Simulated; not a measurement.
# Mn4O8H4, a composed functional: a self-consistent calculation at fixed positions

Program: an electronic-structure code (development build), plane waves with its own PAW datasets. The cell is strained, with displaced atoms. It was generated, and needn't be a real material.

## Input

Lengths are in Å, energies in eV and positions fractional. Keys for the starting density, mixing and convergence are left out.

```yaml
crystal:
  lattice:
    - [11.060051, -0.109709, 0.037684]
    - [-0.029528, 2.850335, -0.09751]
    - [0.016088, -0.154671, 4.492186]
  atoms:
    - { symbol: Mn, position: [0.13767, 0.244464, 0.946632] }
    - { symbol: Mn, position: [0.356428, 0.75264, 0.456323] }
    - { symbol: Mn, position: [0.639101, 0.257501, 0.550556] }
    - { symbol: Mn, position: [0.859768, 0.744936, 0.0507] }
    - { symbol: O, position: [0.813892, 0.253302, 0.295895] }
    - { symbol: O, position: [0.688355, 0.764456, 0.807159] }
    - { symbol: O, position: [0.314836, 0.256039, 0.198355] }
    - { symbol: O, position: [0.18871, 0.761618, 0.695053] }
    - { symbol: O, position: [0.931694, 0.250899, 0.800843] }
    - { symbol: O, position: [0.567079, 0.755369, 0.308036] }
    - { symbol: O, position: [0.431751, 0.246584, 0.69884] }
    - { symbol: O, position: [0.069438, 0.754618, 0.197899] }
    - { symbol: H, position: [0.894107, 0.256479, 0.612656] }
    - { symbol: H, position: [0.605163, 0.745784, 0.103126] }
    - { symbol: H, position: [0.394679, 0.254858, 0.88768] }
    - { symbol: H, position: [0.102891, 0.757514, 0.391152] }
kpoints:
  mp_grid: { grid: [2, 6, 4], shift: [0.0, 0.0, 0.0] }
magnetization:
  spin_polarized: false
scf:
  occupations: { method: fermi_dirac }
  lower_state_search: "off"
hamiltonian:
  pseudopotentials: { kind: paw }
  xc:
    exchange: { pbe: { weight: 1.0, kappa: 0.492, mu: 0.2702 } }
    correlation: lyp
basis:
  ecutwfc: 420
```

## Result

- Free energy: -20252.2381 eV per cell, -1265.7649 eV per atom (its zero depends on the PAW datasets)
- Energy extrapolated to zero smearing: -20251.8707 eV per cell
- Valence electrons: 112
- k-points at the start of the run: 28
- Spin: not polarised

Electrons near each atom are the smooth valence density's integral over a sphere (radii in Å: Mn 1.40, O 0.95, H 0.66). The spheres may overlap, only waves up to 11 Å⁻¹ are summed, and the values aren't ionic charges.

| Atom | Electrons |
|---|---|
| Mn 1 | 15.13 |
| Mn 2 | 15.19 |
| Mn 3 | 15.09 |
| Mn 4 | 15.21 |
| O 5 | 5.68 |
| O 6 | 5.66 |
| O 7 | 5.66 |
| O 8 | 5.67 |
| O 9 | 5.90 |
| O 10 | 5.85 |
| O 11 | 5.91 |
| O 12 | 5.91 |
| H 13 | 1.12 |
| H 14 | 0.97 |
| H 15 | 1.15 |
| H 16 | 1.12 |

Long-wave Fourier components of the smooth valence density, as its integral over the cell times exp(-iG·r), in electrons:

| h k l | d, Å | Re | Im |
|---|---|---|---|
| 1 0 0 | 11.058 | 0.26 | -0.16 |
| 2 0 0 | 5.529 | -10.2 | 0.07 |
| 0 0 1 | 4.484 | -0.14 | 0.69 |
| 1 0 1 | 4.164 | 31.5 | 0.57 |
| 1 0 -1 | 4.147 | 30.5 | 1.10 |
| 3 0 0 | 3.686 | 0.33 | 0.25 |
| 2 0 1 | 3.493 | 11.4 | 0.23 |
| 2 0 -1 | 3.473 | -10.7 | 0.06 |
| 3 0 1 | 2.856 | -25.8 | -1.14 |
| 0 1 0 | 2.845 | 0.49 | -0.04 |
| 3 0 -1 | 2.839 | -26.3 | -1.84 |
| 1 -1 0 | 2.768 | -0.14 | -1.01 |
| 4 0 0 | 2.764 | -40.6 | -1.60 |
| 1 1 0 | 2.742 | 0.38 | -0.81 |

This state isn't known to be the ground state.
